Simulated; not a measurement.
# V6Ni2, HSE06: a self-consistent calculation at fixed positions

Program: an electronic-structure code (development build), plane waves with its own PAW datasets. The cell is a known structure type with other elements put in, at an estimated volume. It was generated, and needn't be a real material.

## Input

Lengths are in Å, energies in eV and positions fractional. Keys for the starting density, mixing and convergence are left out.

```yaml
crystal:
  lattice:
    - [2.869252, 0.0, 0.0]
    - [1.434626, -4.531354, 0.0]
    - [0.0, 0.0, -7.612806]
  atoms:
    - { symbol: V, position: [0.0778, 0.8444, 0.75] }
    - { symbol: V, position: [0.9222, 0.1556, 0.25] }
    - { symbol: V, position: [0.3678, 0.2644, 0.9467] }
    - { symbol: V, position: [0.6322, 0.7356, 0.4467] }
    - { symbol: V, position: [0.6322, 0.7356, 0.0533] }
    - { symbol: V, position: [0.3678, 0.2644, 0.5533] }
    - { symbol: Ni, position: [0.778, 0.444, 0.75] }
    - { symbol: Ni, position: [0.222, 0.556, 0.25] }
kpoints:
  mp_grid: { grid: [4, 3, 2], shift: [0, 0, 0] }
magnetization:
  spin_polarized: false
scf:
  occupations: { method: fermi_dirac }
hamiltonian:
  pseudopotentials: { kind: paw }
  xc: hse06
basis:
  ecutwfc: 420
```

## Result

The hybrid ran on the mesh above. Its free energy and density were then corrected to a 7×4×3 mesh, by adding the change that a PBE run showed between the two meshes.

- Free energy: -29138.6643 eV per cell, -3642.3330 eV per atom (its zero depends on the PAW datasets)
- Valence electrons: 114
- k-points at the start of the run: 14
- Spin: not polarised

Electrons near each atom are the smooth valence density's integral over a sphere (radii in Å: V 1.40, Ni 1.38). The spheres may overlap, only waves up to 11 Å⁻¹ are summed, and the values aren't ionic charges.

| Atom | Electrons |
|---|---|
| V 1 | 12.40 |
| V 2 | 12.40 |
| V 3 | 12.61 |
| V 4 | 12.61 |
| V 5 | 12.61 |
| V 6 | 12.61 |
| Ni 7 | 18.78 |
| Ni 8 | 18.78 |

Long-wave Fourier components of the smooth valence density, as the integral over the cell of the density times exp(-iG·r), in electrons:

| h k l | d, Å | Re | Im |
|---|---|---|---|
| 0 1 0 | 4.531 | -21.7 | 0.00 |
| 0 1 1 | 3.894 | 6.96 | 0.00 |
| 0 1 -1 | 3.894 | -6.96 | 0.00 |
| 0 0 2 | 3.806 | -19.0 | 0.00 |
| 0 1 2 | 2.915 | 13.9 | 0.00 |
| 0 1 -2 | 2.915 | 13.9 | 0.00 |
| 1 0 0 | 2.735 | -2.72 | 0.00 |
| 1 1 0 | 2.735 | -2.71 | 0.00 |
| 1 0 1 | 2.574 | -10.8 | 0.00 |
| 1 0 -1 | 2.574 | 10.8 | 0.00 |
| 1 1 1 | 2.574 | 10.8 | 0.00 |
| 1 1 -1 | 2.574 | -10.8 | 0.00 |
| 0 2 0 | 2.266 | -12.5 | 0.00 |
| 1 0 2 | 2.221 | -28.4 | 0.00 |

This state isn't known to be the ground state. Spin polarisation was switched off, and a magnetic state may lie much lower.
